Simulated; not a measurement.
# Hg4F6, r2SCAN: a self-consistent calculation at fixed positions

Program: an electronic-structure code (development build), plane waves with its own PAW datasets. The cell is a known structure type with other elements put in, at an estimated volume. It was generated, and needn't be a real material.

## Input

Lengths are in Å, energies in eV and positions fractional. Keys for the starting density, mixing and convergence are left out.

```yaml
crystal:
  lattice:
    - [2.843588, 4.925237, 0.0]
    - [-2.843588, 4.925237, 0.0]
    - [0.0, -3.283492, 5.013121]
  atoms:
    - { symbol: Hg, position: [0.35731, 0.35731, 0.07193] }
    - { symbol: Hg, position: [0.14269, 0.14269, 0.42807] }
    - { symbol: Hg, position: [0.64269, 0.64269, 0.92807] }
    - { symbol: Hg, position: [0.85731, 0.85731, 0.57193] }
    - { symbol: F, position: [0.548, 0.952, 0.75] }
    - { symbol: F, position: [0.25, 0.548, 0.75] }
    - { symbol: F, position: [0.952, 0.25, 0.75] }
    - { symbol: F, position: [0.452, 0.048, 0.25] }
    - { symbol: F, position: [0.75, 0.452, 0.25] }
    - { symbol: F, position: [0.048, 0.75, 0.25] }
kpoints:
  mp_grid: { grid: [4, 4, 4], shift: [0.0, 0.0, 0.0] }
magnetization:
  spin_polarized: false
scf:
  occupations: { method: fermi_dirac }
  lower_state_search: "off"
hamiltonian:
  pseudopotentials: { kind: paw }
  xc: r2scan
basis:
  ecutwfc: 500
```

## Result

- Free energy: -60163.5225 eV per cell, -6016.3522 eV per atom (its zero depends on the PAW datasets)
- Energy extrapolated to zero smearing: -60163.5080 eV per cell
- Valence electrons: 122
- k-points at the start of the run: 13
- Spin: not polarised

Electrons near each atom are the smooth valence density's integral over a sphere (radii in Å: Hg 1.40, F 0.96). The spheres may overlap, only waves up to 11 Å⁻¹ are summed, and the values aren't ionic charges.

| Atom | Electrons |
|---|---|
| Hg 1 | 18.58 |
| Hg 2 | 18.58 |
| Hg 3 | 18.58 |
| Hg 4 | 18.58 |
| F 5 | 6.75 |
| F 6 | 6.75 |
| F 7 | 6.75 |
| F 8 | 6.75 |
| F 9 | 6.75 |
| F 10 | 6.75 |

Long-wave Fourier components of the smooth valence density, as its integral over the cell times exp(-iG·r), in electrons:

| h k l | d, Å | Re | Im |
|---|---|---|---|
| 0 1 -1 | 4.120 | -18.5 | 0.00 |
| 1 0 -1 | 4.120 | -18.5 | 0.00 |
| 1 1 0 | 4.120 | -18.5 | 0.00 |
| 0 1 1 | 2.989 | -40.6 | 0.00 |
| 1 0 1 | 2.989 | -40.6 | 0.00 |
| 1 1 -2 | 2.989 | -40.6 | 0.00 |
| 1 2 -1 | 2.844 | 32.9 | 0.00 |
| 1 -1 0 | 2.844 | 32.9 | 0.00 |
| 2 1 -1 | 2.844 | 32.9 | 0.00 |
| 0 0 2 | 2.507 | -3.05 | 0.00 |
| 1 -1 1 | 2.473 | -24.0 | 0.00 |
| 1 -1 -1 | 2.473 | 24.0 | 0.00 |
| 1 2 0 | 2.473 | -24.0 | 0.00 |
| 1 2 -2 | 2.473 | 24.0 | 0.00 |

This state isn't known to be the ground state.
